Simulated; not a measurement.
# Cu2F6, PBE: a self-consistent calculation at fixed positions

Program: an electronic-structure code (development build), plane waves with its own PAW datasets. The cell is a known structure type with other elements put in, at an estimated volume. It was generated, and needn't be a real material.

## Input

Lengths are in Å, energies in eV and positions fractional. Keys for the starting density, mixing and convergence are left out.

```yaml
crystal:
  lattice:
    - [0.0, 3.70063408, 3.70063408]
    - [3.70063408, 0.0, 3.70063408]
    - [3.70063408, 3.70063408, 0.0]
  atoms:
    - { symbol: Cu, position: [0.0, 0.0, 0.0], spin: 2.0 }
    - { symbol: Cu, position: [0.5, 0.5, 0.5], spin: 2.0 }
    - { symbol: F, position: [0.75, 0.25, 0.25] }
    - { symbol: F, position: [0.25, 0.75, 0.75] }
    - { symbol: F, position: [0.25, 0.75, 0.25] }
    - { symbol: F, position: [0.75, 0.25, 0.75] }
    - { symbol: F, position: [0.25, 0.25, 0.75] }
    - { symbol: F, position: [0.75, 0.75, 0.25] }
kpoints:
  mp_grid: { grid: [4, 4, 4], shift: [0.0, 0.0, 0.0] }
magnetization:
  spin_polarized: true
scf:
  occupations: { method: gaussian, width: 0.0442 }
hamiltonian:
  pseudopotentials: { kind: paw }
  xc: pbe
basis:
  ecutwfc: 420
```

## Result

- Free energy: -18094.3016 eV per cell, -2261.7877 eV per atom (its zero depends on the PAW datasets)
- Energy extrapolated to zero smearing: -18094.3016 eV per cell
- Valence electrons: 80
- k-points at the start of the run: 36 (the crystal's symmetry wasn't imposed)
- Spin: collinear
- Total spin moment of the cell: about 0.0 μB

Electrons near each atom are the smooth valence density's integral over a sphere (radii in Å: Cu 1.40, F 0.96). The spheres may overlap, only waves up to 11 Å⁻¹ are summed, and the values aren't ionic charges. The spin moments are the program's own, from other spheres that don't overlap.

| Atom | Electrons | Spin moment, μB |
|---|---|---|
| Cu 1 | 19.93 | -0.72 |
| Cu 2 | 19.93 | 0.72 |
| F 3 | 6.72 | 0.00 |
| F 4 | 6.72 | 0.00 |
| F 5 | 6.72 | 0.00 |
| F 6 | 6.72 | 0.00 |
| F 7 | 6.72 | 0.00 |
| F 8 | 6.72 | 0.00 |

Long-wave Fourier components of the smooth valence density, as its integral over the cell times exp(-iG·r), in electrons:

| h k l | d, Å | Re | Im |
|---|---|---|---|
| 0 1 1 | 3.701 | 42.5 | 0.00 |
| 1 0 1 | 3.701 | 42.5 | 0.00 |
| 1 1 0 | 3.701 | 42.5 | 0.00 |
| 0 1 -1 | 2.617 | 16.6 | 0.00 |
| 1 0 -1 | 2.617 | 16.6 | 0.00 |
| 1 1 2 | 2.617 | 16.6 | 0.00 |
| 1 2 1 | 2.617 | 16.6 | 0.00 |
| 1 -1 0 | 2.617 | 16.6 | 0.00 |
| 2 1 1 | 2.617 | 16.6 | 0.00 |
| 0 0 2 | 2.137 | -1.77 | 0.00 |
| 0 2 0 | 2.137 | -1.77 | 0.00 |
| 2 0 0 | 2.137 | -1.77 | 0.00 |
| 2 2 2 | 2.137 | -1.77 | 0.00 |
| 0 2 2 | 1.850 | 43.0 | 0.00 |

This state isn't known to be the ground state.
